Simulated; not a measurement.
# Ir2Fe2Er, PBE: a self-consistent calculation at fixed positions

Program: an electronic-structure code (development build), plane waves with its own PAW datasets. The cell is a known structure type with other elements put in, at an estimated volume. It was generated, and needn't be a real material.

## Input

Lengths are in Å, energies in eV and positions fractional. Keys for the starting density, mixing and convergence are left out.

```yaml
crystal:
  lattice:
    - [0.0, 3.797233, 0.0]
    - [3.797233, 0.0, 0.0]
    - [1.898617, 1.898617, -5.07036]
  atoms:
    - { symbol: Ir, position: [0.378, 0.378, 0.244] }
    - { symbol: Ir, position: [0.622, 0.622, 0.756] }
    - { symbol: Fe, position: [0.75, 0.25, 0.5] }
    - { symbol: Fe, position: [0.25, 0.75, 0.5] }
    - { symbol: Er, position: [0.0, 0.0, 0.0] }
kpoints:
  mp_grid: { grid: [5, 5, 4], shift: [0.5, 0.5, 0.0] }
magnetization:
  spin_polarized: false
scf:
  occupations: { method: fermi_dirac }
  lower_state_search: "off"
hamiltonian:
  pseudopotentials: { kind: paw }
  xc: pbe
basis:
  ecutwfc: 420
```

## Result

- Free energy: -44917.1339 eV per cell, -8983.4268 eV per atom (its zero depends on the PAW datasets)
- Energy extrapolated to zero smearing: -44916.8061 eV per cell
- Valence electrons: 88
- k-points at the start of the run: 33
- Spin: not polarised

Electrons near each atom are the smooth valence density's integral over a sphere (radii in Å: Ir 1.40, Fe 1.40, Er 1.40). The spheres may overlap, only waves up to 11 Å⁻¹ are summed, and the values aren't ionic charges.

| Atom | Electrons |
|---|---|
| Ir 1 | 16.52 |
| Ir 2 | 16.52 |
| Fe 3 | 16.68 |
| Fe 4 | 16.68 |
| Er 5 | 20.21 |

Long-wave Fourier components of the smooth valence density, as its integral over the cell times exp(-iG·r), in electrons:

| h k l | d, Å | Re | Im |
|---|---|---|---|
| 0 0 1 | 5.070 | -8.48 | 0.00 |
| 0 1 0 | 3.556 | -0.46 | 0.00 |
| 0 1 1 | 3.556 | -0.46 | 0.00 |
| 1 0 0 | 3.556 | -0.46 | 0.00 |
| 1 0 1 | 3.556 | -0.46 | 0.00 |
| 1 -1 0 | 2.685 | 9.62 | 0.00 |
| 1 1 1 | 2.685 | 9.62 | 0.00 |
| 0 0 2 | 2.535 | 17.0 | 0.00 |
| 0 1 2 | 2.525 | 23.7 | 0.00 |
| 0 1 -1 | 2.525 | 23.7 | 0.00 |
| 1 0 2 | 2.525 | 23.7 | 0.00 |
| 1 0 -1 | 2.525 | 23.7 | 0.00 |
| 1 1 0 | 2.373 | 32.2 | 0.00 |
| 1 1 2 | 2.373 | 32.2 | 0.00 |

This state isn't known to be the ground state.
